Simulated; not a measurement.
# Mg2Na2Ge2, PBE: a self-consistent calculation at fixed positions

Program: an electronic-structure code (development build), plane waves with its own PAW datasets. The cell is a known structure type with other elements put in, then strained and with its atoms displaced. It was generated, and needn't be a real material.

## Input

Lengths are in Å, energies in eV and positions fractional. Keys for the starting density, mixing and convergence are left out.

```yaml
crystal:
  lattice:
    - [4.499783, -0.00349, -0.002982]
    - [-0.00349, 4.505091, 0.002184]
    - [-0.004896, 0.003586, 7.367642]
  atoms:
    - { symbol: Mg, position: [0.937517, 0.984081, 0.969269] }
    - { symbol: Mg, position: [0.498794, 0.485476, 0.012316] }
    - { symbol: Na, position: [0.550656, 0.927893, 0.655998] }
    - { symbol: Na, position: [0.041717, 0.551835, 0.405831] }
    - { symbol: Ge, position: [0.475649, 0.995062, 0.2329] }
    - { symbol: Ge, position: [0.085337, 0.560377, 0.782817] }
kpoints:
  mp_grid: { grid: [4, 4, 3], shift: [0.5, 0.0, 0.5] }
magnetization:
  spin_polarized: false
scf:
  occupations: { method: fermi_dirac }
  lower_state_search: "off"
hamiltonian:
  pseudopotentials: { kind: paw }
  xc: pbe
basis:
  ecutwfc: 420
```

## Result

- Free energy: -15410.2412 eV per cell, -2568.3735 eV per atom (its zero depends on the PAW datasets)
- Energy extrapolated to zero smearing: -15410.1782 eV per cell
- Valence electrons: 66
- k-points at the start of the run: 24
- Spin: not polarised

Electrons near each atom are the smooth valence density's integral over a sphere (radii in Å: Mg 1.40, Na 1.40, Ge 1.40). The spheres may overlap, only waves up to 11 Å⁻¹ are summed, and the values aren't ionic charges.

| Atom | Electrons |
|---|---|
| Mg 1 | 9.00 |
| Mg 2 | 9.00 |
| Na 3 | 8.31 |
| Na 4 | 8.25 |
| Ge 5 | 12.70 |
| Ge 6 | 12.91 |

Long-wave Fourier components of the smooth valence density, as its integral over the cell times exp(-iG·r), in electrons:

| h k l | d, Å | Re | Im |
|---|---|---|---|
| 0 0 1 | 7.368 | 10.7 | 3.17 |
| 0 1 0 | 4.505 | 0.37 | 10.6 |
| 1 0 0 | 4.500 | -1.98 | -4.29 |
| 0 1 1 | 3.845 | -4.23 | -12.3 |
| 1 0 -1 | 3.842 | -2.27 | -10.6 |
| 0 1 -1 | 3.842 | 6.25 | 6.84 |
| 1 0 1 | 3.838 | -1.59 | 14.3 |
| 0 0 2 | 3.684 | -5.68 | 3.77 |
| 1 -1 0 | 3.186 | -17.3 | 6.13 |
| 1 1 0 | 3.181 | -14.7 | 13.2 |
| 1 -1 -1 | 2.926 | 25.7 | -1.31 |
| 1 -1 1 | 2.923 | 11.6 | 0.08 |
| 1 1 -1 | 2.921 | 25.8 | 0.92 |
| 1 1 1 | 2.920 | 12.0 | 4.71 |

This state isn't known to be the ground state.
